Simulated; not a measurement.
# Tl2H4O4, PBE: a self-consistent calculation at fixed positions

Program: an electronic-structure code (development build), plane waves with its own PAW datasets. The cell is a known structure type with other elements put in, at an estimated volume. It was generated, and needn't be a real material.

## Input

Lengths are in Å, energies in eV and positions fractional. Keys for the starting density, mixing and convergence are left out.

```yaml
crystal:
  lattice:
    - [-0.092215, 0.0, 3.474946]
    - [5.784087, 0.0, 0.0]
    - [2.845936, 5.219873, 1.737473]
  atoms:
    - { symbol: Tl, position: [0.84746, 0.84746, 0.30508] }
    - { symbol: Tl, position: [0.15254, 0.15254, 0.69492] }
    - { symbol: H, position: [0.162532, 0.675914, 0.67609] }
    - { symbol: H, position: [0.838622, 0.352004, 0.32391] }
    - { symbol: H, position: [0.832, 0.5, 0.0] }
    - { symbol: O, position: [0.489, 0.115, 0.0] }
    - { symbol: O, position: [0.2154, 0.5994, 0.5592] }
    - { symbol: O, position: [0.7746, 0.1586, 0.4408] }
    - { symbol: H, position: [0.25, 0.666, 0.0] }
    - { symbol: O, position: [0.942, 0.687, 0.0] }
kpoints:
  mp_grid: { grid: [6, 4, 4], shift: [0.5, 0.0, 0.0] }
magnetization:
  spin_polarized: false
scf:
  occupations: { method: fermi_dirac }
  lower_state_search: "off"
hamiltonian:
  pseudopotentials: { kind: paw }
  xc: pbe
basis:
  ecutwfc: 420
```

## Result

- Free energy: -25215.7641 eV per cell, -2521.5764 eV per atom (its zero depends on the PAW datasets)
- Energy extrapolated to zero smearing: -25215.7280 eV per cell
- Valence electrons: 54
- k-points at the start of the run: 48
- Spin: not polarised

Electrons near each atom are the smooth valence density's integral over a sphere (radii in Å: Tl 1.40, H 0.66, O 0.95). The spheres may overlap, only waves up to 11 Å⁻¹ are summed, and the values aren't ionic charges.

| Atom | Electrons |
|---|---|
| Tl 1 | 11.33 |
| Tl 2 | 11.33 |
| H 3 | 1.01 |
| H 4 | 1.01 |
| H 5 | 0.70 |
| O 6 | 5.48 |
| O 7 | 5.81 |
| O 8 | 5.81 |
| H 9 | 0.80 |
| O 10 | 5.80 |

Long-wave Fourier components of the smooth valence density, as its integral over the cell times exp(-iG·r), in electrons:

| h k l | d, Å | Re | Im |
|---|---|---|---|
| 0 0 1 | 5.220 | -5.39 | 0.00 |
| 0 1 0 | 5.058 | 10.4 | 0.52 |
| 0 1 1 | 5.058 | 10.4 | 0.52 |
| 1 0 0 | 3.297 | 11.0 | 1.33 |
| 1 0 1 | 3.297 | 11.0 | 1.33 |
| 1 -1 0 | 3.014 | 2.14 | -2.04 |
| 0 1 2 | 2.982 | -7.91 | 4.73 |
| 0 1 -1 | 2.982 | -7.91 | 4.73 |
| 1 1 1 | 2.944 | -0.14 | -0.39 |
| 0 2 1 | 2.891 | 12.5 | 0.96 |
| 1 -1 1 | 2.610 | -1.52 | -12.0 |
| 1 -1 -1 | 2.610 | -1.52 | -12.0 |
| 0 0 2 | 2.610 | 5.18 | 0.00 |
| 1 1 0 | 2.564 | -4.06 | 10.4 |

This state isn't known to be the ground state.
